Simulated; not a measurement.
# SnCoS4Cu2, r2SCAN: a self-consistent calculation at fixed positions

Program: an electronic-structure code (development build), plane waves with its own PAW datasets. The cell is strained, with displaced atoms. It was generated, and needn't be a real material.

## Input

Lengths are in Å, energies in eV and positions fractional. Keys for the starting density, mixing and convergence are left out.

```yaml
crystal:
  lattice:
    - [-0.002172, 5.389533, -0.018263]
    - [5.435904, -0.002172, -0.005067]
    - [2.721932, 2.711939, -5.415627]
  atoms:
    - { symbol: Sn, position: [0.511922, 0.52091, 0.974874] }
    - { symbol: Co, position: [0.991277, 0.995741, 0.021414] }
    - { symbol: S, position: [0.420601, 0.367588, 0.71951] }
    - { symbol: S, position: [0.644746, 0.127821, 0.250498] }
    - { symbol: S, position: [0.865337, 0.894399, 0.736428] }
    - { symbol: S, position: [0.076342, 0.638822, 0.261489] }
    - { symbol: Cu, position: [0.73722, 0.220076, 0.49831] }
    - { symbol: Cu, position: [0.276493, 0.762082, 0.469283] }
kpoints:
  mp_grid: { grid: [4, 4, 4], shift: [0.5, 0.5, 0.0] }
magnetization:
  spin_polarized: false
scf:
  occupations: { method: gaussian, width: 0.2703 }
  lower_state_search: "off"
hamiltonian:
  pseudopotentials: { kind: paw }
  xc: r2scan
basis:
  ecutwfc: 500
```

## Result

- Free energy: -28057.2958 eV per cell, -3507.1620 eV per atom (its zero depends on the PAW datasets)
- Energy extrapolated to zero smearing: -28057.1492 eV per cell
- Valence electrons: 93
- k-points at the start of the run: 32
- Spin: not polarised

Electrons near each atom are the smooth valence density's integral over a sphere (radii in Å: Sn 1.40, Co 1.39, S 1.32, Cu 1.40). The spheres may overlap, only waves up to 11 Å⁻¹ are summed, and the values aren't ionic charges.

| Atom | Electrons |
|---|---|
| Sn 1 | 12.38 |
| Co 2 | 16.64 |
| S 3 | 5.50 |
| S 4 | 5.57 |
| S 5 | 5.55 |
| S 6 | 5.44 |
| Cu 7 | 19.13 |
| Cu 8 | 18.49 |

Long-wave Fourier components of the smooth valence density, as the integral over the cell of the density times exp(-iG·r), in electrons:

| h k l | d, Å | Re | Im |
|---|---|---|---|
| 0 0 1 | 5.404 | -9.54 | -3.88 |
| 0 1 1 | 4.860 | 3.77 | -1.67 |
| 0 1 0 | 4.853 | 9.33 | 1.77 |
| 1 0 1 | 4.836 | 5.57 | -3.84 |
| 1 0 0 | 4.810 | 0.16 | 4.41 |
| 1 -1 0 | 3.829 | -8.19 | 2.56 |
| 1 1 1 | 3.826 | -7.93 | -4.72 |
| 1 1 2 | 3.131 | 50.3 | -6.31 |
| 1 -1 1 | 3.129 | 49.5 | 11.4 |
| 1 -1 -1 | 3.119 | 49.7 | -15.1 |
| 1 1 0 | 3.113 | 50.1 | 10.7 |
| 0 1 2 | 3.006 | 1.59 | -4.69 |
| 1 0 2 | 3.005 | 5.92 | -5.17 |
| 0 1 -1 | 3.000 | -1.88 | 4.57 |

This state isn't known to be the ground state. Spin polarisation was switched off, and a magnetic state may lie much lower.
